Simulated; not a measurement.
# Sr2SbVO6, r2SCAN: a self-consistent calculation at fixed positions

Program: an electronic-structure code (development build), plane waves with its own PAW datasets. The cell is a known structure type with other elements put in, at an estimated volume. It was generated, and needn't be a real material.

## Input

Lengths are in Å, energies in eV and positions fractional. Keys for the starting density, mixing and convergence are left out.

```yaml
crystal:
  lattice:
    - [0.0, 5.52972952, 0.0]
    - [5.52972952, 0.0, 0.0]
    - [2.76486526, 2.76486526, -4.02221253]
  atoms:
    - { symbol: Sr, position: [0.258, 0.758, 0.484] }
    - { symbol: Sr, position: [0.758, 0.258, 0.484] }
    - { symbol: Sb, position: [0.001, 0.001, 0.998] }
    - { symbol: V, position: [0.496, 0.496, 0.008] }
    - { symbol: O, position: [0.767, 0.767, 0.466] }
    - { symbol: O, position: [0.232, 0.232, 0.536] }
    - { symbol: O, position: [0.263, 0.263, 0.956] }
    - { symbol: O, position: [0.263, 0.781, 0.956] }
    - { symbol: O, position: [0.781, 0.781, 0.956] }
    - { symbol: O, position: [0.781, 0.263, 0.956] }
kpoints:
  mp_grid: { grid: [4, 4, 5], shift: [0.5, 0.5, 0.5] }
magnetization:
  spin_polarized: false
scf:
  occupations: { method: fermi_dirac }
  lower_state_search: "off"
hamiltonian:
  pseudopotentials: { kind: paw }
  xc: r2scan
basis:
  ecutwfc: 500
```

## Result

- Free energy: -19946.0373 eV per cell, -1994.6037 eV per atom (its zero depends on the PAW datasets)
- Energy extrapolated to zero smearing: -19945.8867 eV per cell
- Valence electrons: 84
- k-points at the start of the run: 26
- Spin: not polarised

Electrons near each atom are the smooth valence density's integral over a sphere (radii in Å: Sr 1.40, Sb 1.40, V 1.40, O 0.95). The spheres may overlap, only waves up to 11 Å⁻¹ are summed, and the values aren't ionic charges.

| Atom | Electrons |
|---|---|
| Sr 1 | 8.03 |
| Sr 2 | 8.03 |
| Sb 3 | 14.92 |
| V 4 | 12.40 |
| O 5 | 5.82 |
| O 6 | 5.85 |
| O 7 | 5.84 |
| O 8 | 5.84 |
| O 9 | 5.84 |
| O 10 | 5.84 |

Long-wave Fourier components of the smooth valence density, as its integral over the cell times exp(-iG·r), in electrons:

| h k l | d, Å | Re | Im |
|---|---|---|---|
| 0 1 0 | 4.557 | 3.39 | -0.51 |
| 0 1 1 | 4.557 | 3.39 | 0.51 |
| 1 0 0 | 4.557 | 3.39 | -0.51 |
| 1 0 1 | 4.557 | 3.39 | 0.51 |
| 0 0 1 | 4.022 | 17.9 | 4.20 |
| 1 1 1 | 3.910 | 18.4 | 0.00 |
| 1 -1 0 | 3.910 | 18.4 | 0.00 |
| 1 1 0 | 2.804 | 16.1 | -0.59 |
| 1 1 2 | 2.804 | 16.1 | 0.59 |
| 1 -1 1 | 2.804 | 16.1 | 0.59 |
| 1 -1 -1 | 2.804 | 16.1 | -0.59 |
| 0 2 1 | 2.765 | 15.7 | 0.00 |
| 2 0 1 | 2.765 | 15.7 | 0.00 |
| 0 1 2 | 2.413 | -1.36 | 1.03 |

This state isn't known to be the ground state.
